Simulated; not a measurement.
# Sr3F3O3Mo, r2SCAN: a self-consistent calculation at fixed positions

Program: an electronic-structure code (development build), plane waves with its own PAW datasets. The cell is a known structure type with other elements put in, at an estimated volume. It was generated, and needn't be a real material.

## Input

Lengths are in Å, energies in eV and positions fractional. Keys for the starting density, mixing and convergence are left out.

```yaml
crystal:
  lattice:
    - [0.0, -3.42298035, 4.92439204]
    - [2.8922902, -1.83069728, -4.92439204]
    - [6.21763627, 0.0, 0.0]
  atoms:
    - { symbol: Sr, position: [0.2275, 0.455, 0.3175] }
    - { symbol: F, position: [0.8246, 0.9566, 0.6908] }
    - { symbol: F, position: [0.3526, 0.1772, 0.6908] }
    - { symbol: F, position: [0.132, 0.4846, 0.6908] }
    - { symbol: O, position: [0.2542, 0.1548, 0.1533] }
    - { symbol: O, position: [0.6919, 0.9461, 0.1533] }
    - { symbol: O, position: [0.9006, 0.5925, 0.1533] }
    - { symbol: Mo, position: [0.0, 0.0, 0.0] }
    - { symbol: Sr, position: [0.7349, 0.4698, 0.7953] }
    - { symbol: Sr, position: [0.51, 0.02, 0.47] }
kpoints:
  mp_grid: { grid: [4, 4, 4], shift: [0.0, 0.0, 0.0] }
magnetization:
  spin_polarized: false
scf:
  occupations: { method: fermi_dirac, width: 0.1211 }
  lower_state_search: "off"
hamiltonian:
  pseudopotentials: { kind: paw }
  xc: r2scan
basis:
  ecutwfc: 500
```

## Result

- Free energy: -19779.5954 eV per cell, -1977.9595 eV per atom (its zero depends on the PAW datasets)
- Energy extrapolated to zero smearing: -19779.3737 eV per cell
- Valence electrons: 83
- k-points at the start of the run: 14
- Spin: not polarised

Electrons near each atom are the smooth valence density's integral over a sphere (radii in Å: Sr 1.40, F 0.96, O 0.95, Mo 1.40). The spheres may overlap, only waves up to 11 Å⁻¹ are summed, and the values aren't ionic charges.

| Atom | Electrons |
|---|---|
| Sr 1 | 8.09 |
| F 2 | 6.78 |
| F 3 | 6.78 |
| F 4 | 6.78 |
| O 5 | 5.74 |
| O 6 | 5.74 |
| O 7 | 5.74 |
| Mo 8 | 13.39 |
| Sr 9 | 8.06 |
| Sr 10 | 8.13 |

Long-wave Fourier components of the smooth valence density, as its integral over the cell times exp(-iG·r), in electrons:

| h k l | d, Å | Re | Im |
|---|---|---|---|
| 0 0 1 | 5.164 | 5.50 | 3.22 |
| 1 -1 0 | 4.924 | 9.88 | 0.79 |
| 0 1 1 | 4.924 | 9.88 | 0.79 |
| 1 0 0 | 4.924 | 9.88 | -0.79 |
| 0 1 0 | 4.314 | 10.2 | -8.15 |
| 1 -1 -1 | 4.314 | 10.2 | -8.15 |
| 1 0 1 | 4.314 | 10.2 | 8.15 |
| 1 -1 1 | 3.105 | 15.8 | -4.84 |
| 0 1 2 | 3.105 | 15.8 | -4.84 |
| 1 0 -1 | 3.105 | 15.8 | 4.84 |
| 1 1 1 | 2.999 | 9.51 | -1.72 |
| 1 -2 -1 | 2.999 | 9.51 | -1.72 |
| 2 -1 0 | 2.999 | 9.51 | 1.72 |
| 0 1 -1 | 2.661 | 0.77 | 3.56 |

This state isn't known to be the ground state.
